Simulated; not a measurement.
# Pt2Mg2N2SbLa2, r2SCAN: a self-consistent calculation at fixed positions

Program: an electronic-structure code (development build), plane waves with its own PAW datasets. The cell is a stack of two films. It was generated, and needn't be a real material.

## Input

Lengths are in Å, energies in eV and positions fractional. Keys for the starting density, mixing and convergence are left out.

```yaml
crystal:
  lattice:
    - [3.759882, 0.014804, -0.005155]
    - [0.014804, 3.800207, 0.029557]
    - [-0.019861, 0.113869, 14.28151]
  atoms:
    - { symbol: Pt, position: [0.653683, 0.103667, 0.049881] }
    - { symbol: Pt, position: [0.697903, 0.033057, 0.214035] }
    - { symbol: Mg, position: [0.209106, 0.569026, 0.128866] }
    - { symbol: Mg, position: [0.187535, 0.614073, 0.295204] }
    - { symbol: "N", position: [0.695089, 0.046986, 0.782089] }
    - { symbol: "N", position: [0.207403, 0.466684, 0.791411] }
    - { symbol: Sb, position: [0.135888, 0.011175, 0.466182] }
    - { symbol: La, position: [0.66108, 0.529482, 0.67292] }
    - { symbol: La, position: [0.118916, 0.014585, 0.898748] }
kpoints:
  mp_grid: { grid: [5, 5, 2], shift: [0.5, 0.5, 0.5] }
magnetization:
  spin_polarized: false
scf:
  occupations: { method: fermi_dirac }
  lower_state_search: "off"
hamiltonian:
  pseudopotentials: { kind: paw }
  xc: r2scan
basis:
  ecutwfc: 500
```

## Result

- Free energy: -48726.9052 eV per cell, -5414.1006 eV per atom (its zero depends on the PAW datasets)
- Energy extrapolated to zero smearing: -48726.8193 eV per cell
- Valence electrons: 103
- k-points at the start of the run: 25
- Spin: not polarised

Electrons near each atom are the smooth valence density's integral over a sphere (radii in Å: Pt 1.40, Mg 1.40, N 1.02, Sb 1.40, La 1.40). The spheres may overlap, only waves up to 11 Å⁻¹ are summed, and the values aren't ionic charges.

| Atom | Electrons |
|---|---|
| Pt 1 | 17.22 |
| Pt 2 | 17.10 |
| Mg 3 | 9.01 |
| Mg 4 | 8.96 |
| N 5 | 4.67 |
| N 6 | 4.66 |
| Sb 7 | 12.93 |
| La 8 | 8.25 |
| La 9 | 8.41 |

Long-wave Fourier components of the smooth valence density, as its integral over the cell times exp(-iG·r), in electrons:

| h k l | d, Å | Re | Im |
|---|---|---|---|
| 0 0 1 | 14.280 | 16.2 | -17.1 |
| 0 0 2 | 7.140 | -8.39 | -9.96 |
| 0 0 3 | 4.760 | -11.2 | -8.50 |
| 0 1 0 | 3.800 | 20.9 | -4.45 |
| 1 0 0 | 3.760 | 1.03 | 1.33 |
| 0 1 1 | 3.687 | 9.30 | -16.3 |
| 0 1 -1 | 3.658 | 2.28 | 0.63 |
| 1 0 -1 | 3.638 | -8.84 | 11.7 |
| 1 0 1 | 3.633 | -10.1 | 11.9 |
| 0 0 4 | 3.570 | 12.8 | 0.89 |
| 0 1 2 | 3.377 | 12.4 | -2.57 |
| 0 1 -2 | 3.333 | 17.5 | -12.6 |
| 1 0 -2 | 3.331 | -13.0 | -19.3 |
| 1 0 2 | 3.323 | 20.8 | 7.28 |

This state isn't known to be the ground state.
